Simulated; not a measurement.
# Pb3Tb, r2SCAN: a self-consistent calculation at fixed positions

Program: an electronic-structure code (development build), plane waves with its own PAW datasets. The cell is a known structure type with other elements put in, at an estimated volume. It was generated, and needn't be a real material.

## Input

Lengths are in Å, energies in eV and positions fractional. Keys for the starting density, mixing and convergence are left out.

```yaml
crystal:
  lattice:
    - [4.768378, 0.0, 0.0]
    - [0.0, 4.768378, 0.0]
    - [0.0, 0.0, 4.768378]
  atoms:
    - { symbol: Pb, position: [0.0, 0.5, 0.5] }
    - { symbol: Pb, position: [0.5, 0.0, 0.5] }
    - { symbol: Pb, position: [0.5, 0.5, 0.0] }
    - { symbol: Tb, position: [0.0, 0.0, 0.0] }
kpoints:
  mp_grid: { grid: [4, 4, 4], shift: [0.0, 0.0, 0.0] }
magnetization:
  spin_polarized: false
scf:
  occupations: { method: gaussian, width: 0.1043 }
  lower_state_search: standard
hamiltonian:
  pseudopotentials: { kind: paw }
  xc: r2scan
basis:
  ecutwfc: 500
```

## Result

- Free energy: -45715.4952 eV per cell, -11428.8738 eV per atom (its zero depends on the PAW datasets)
- Energy extrapolated to zero smearing: -45715.4875 eV per cell
- Valence electrons: 61
- k-points at the start of the run: 36 (the crystal's symmetry wasn't imposed)
- Spin: not polarised

Electrons near each atom are the smooth valence density's integral over a sphere (radii in Å: Pb 1.40, Tb 1.40). The spheres may overlap, only waves up to 11 Å⁻¹ are summed, and the values aren't ionic charges.

| Atom | Electrons |
|---|---|
| Pb 1 | 12.10 |
| Pb 2 | 12.10 |
| Pb 3 | 12.10 |
| Tb 4 | 16.80 |

Long-wave Fourier components of the smooth valence density, as its integral over the cell times exp(-iG·r), in electrons:

| h k l | d, Å | Re | Im |
|---|---|---|---|
| 0 0 1 | 4.768 | 4.46 | 0.00 |
| 0 1 0 | 4.768 | 4.46 | 0.00 |
| 1 0 0 | 4.768 | 4.46 | 0.00 |
| 0 1 1 | 3.372 | 4.11 | 0.00 |
| 0 1 -1 | 3.372 | 4.11 | 0.00 |
| 1 0 1 | 3.372 | 4.11 | 0.00 |
| 1 0 -1 | 3.372 | 4.11 | 0.00 |
| 1 1 0 | 3.372 | 4.11 | 0.00 |
| 1 -1 0 | 3.372 | 4.11 | 0.00 |
| 1 1 1 | 2.753 | 31.2 | 0.00 |
| 1 1 -1 | 2.753 | 31.2 | 0.00 |
| 1 -1 1 | 2.753 | 31.2 | 0.00 |
| 1 -1 -1 | 2.753 | 31.2 | 0.00 |
| 0 0 2 | 2.384 | 26.3 | 0.00 |

This state isn't known to be the ground state.
